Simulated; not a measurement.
# Ho2O2Br2, a composed functional: a self-consistent calculation at fixed positions

Program: an electronic-structure code (development build), plane waves with its own PAW datasets. The cell is a known structure type with other elements put in, at an estimated volume. It was generated, and needn't be a real material.

## Input

Lengths are in Å, energies in eV and positions fractional. Keys for the starting density, mixing and convergence are left out.

```yaml
crystal:
  lattice:
    - [3.642327, 0.0, 0.0]
    - [0.0, 3.642327, 0.0]
    - [0.0, 0.0, 8.588224]
  atoms:
    - { symbol: Ho, position: [0.0, 0.5, 0.125] }
    - { symbol: Ho, position: [0.5, 0.0, 0.875] }
    - { symbol: O, position: [0.0, 0.0, 0.0] }
    - { symbol: O, position: [0.5, 0.5, 0.0] }
    - { symbol: Br, position: [0.0, 0.5, 0.68] }
    - { symbol: Br, position: [0.5, 0.0, 0.32] }
kpoints:
  mp_grid: { grid: [3, 3, 1], shift: [0, 0, 0] }
magnetization:
  spin_polarized: false
scf:
  occupations: { method: fermi_dirac, width: 0.0142 }
hamiltonian:
  pseudopotentials: { kind: paw }
  xc: { preset: r2scan0, exx: 0.187 }
basis:
  ecutwfc: 500
```

## Result

The hybrid ran on the mesh above. Its free energy and density were then corrected to a 5×5×2 mesh, by adding the change that an r2SCAN run showed between the two meshes.

- Free energy: -29381.8489 eV per cell, -4896.9748 eV per atom (its zero depends on the PAW datasets)
- Valence electrons: 68
- Spin: not polarised

Electrons near each atom are the smooth valence density's integral over a sphere (radii in Å: Ho 1.40, O 0.95, Br 1.40). The spheres may overlap, only waves up to 11 Å⁻¹ are summed, and the values aren't ionic charges.

| Atom | Electrons |
|---|---|
| Ho 1 | 19.21 |
| Ho 2 | 19.21 |
| O 3 | 5.96 |
| O 4 | 5.96 |
| Br 5 | 6.18 |
| Br 6 | 6.18 |

Long-wave Fourier components of the smooth valence density, as its integral over the cell times exp(-iG·r), in electrons:

| h k l | d, Å | Re | Im |
|---|---|---|---|
| 0 0 1 | 8.588 | 33.9 | 0.00 |
| 0 0 2 | 4.294 | 4.95 | 0.00 |
| 0 1 1 | 3.353 | -0.01 | 14.0 |
| 0 1 -1 | 3.353 | 0.01 | -14.0 |
| 1 0 1 | 3.353 | 0.00 | -14.0 |
| 1 0 -1 | 3.353 | 0.00 | 14.0 |
| 0 0 3 | 2.863 | -4.53 | 0.00 |
| 0 1 2 | 2.778 | 0.01 | 29.3 |
| 0 1 -2 | 2.778 | -0.01 | -29.3 |
| 1 0 2 | 2.778 | 0.00 | -29.3 |
| 1 0 -2 | 2.778 | 0.00 | 29.3 |
| 1 1 0 | 2.575 | -19.8 | 0.01 |
| 1 -1 0 | 2.575 | -19.8 | -0.01 |
| 1 1 1 | 2.467 | -6.93 | 0.02 |

A later search on this cell and these settings reached a state 62 meV per atom lower, so the state above isn't the ground state.
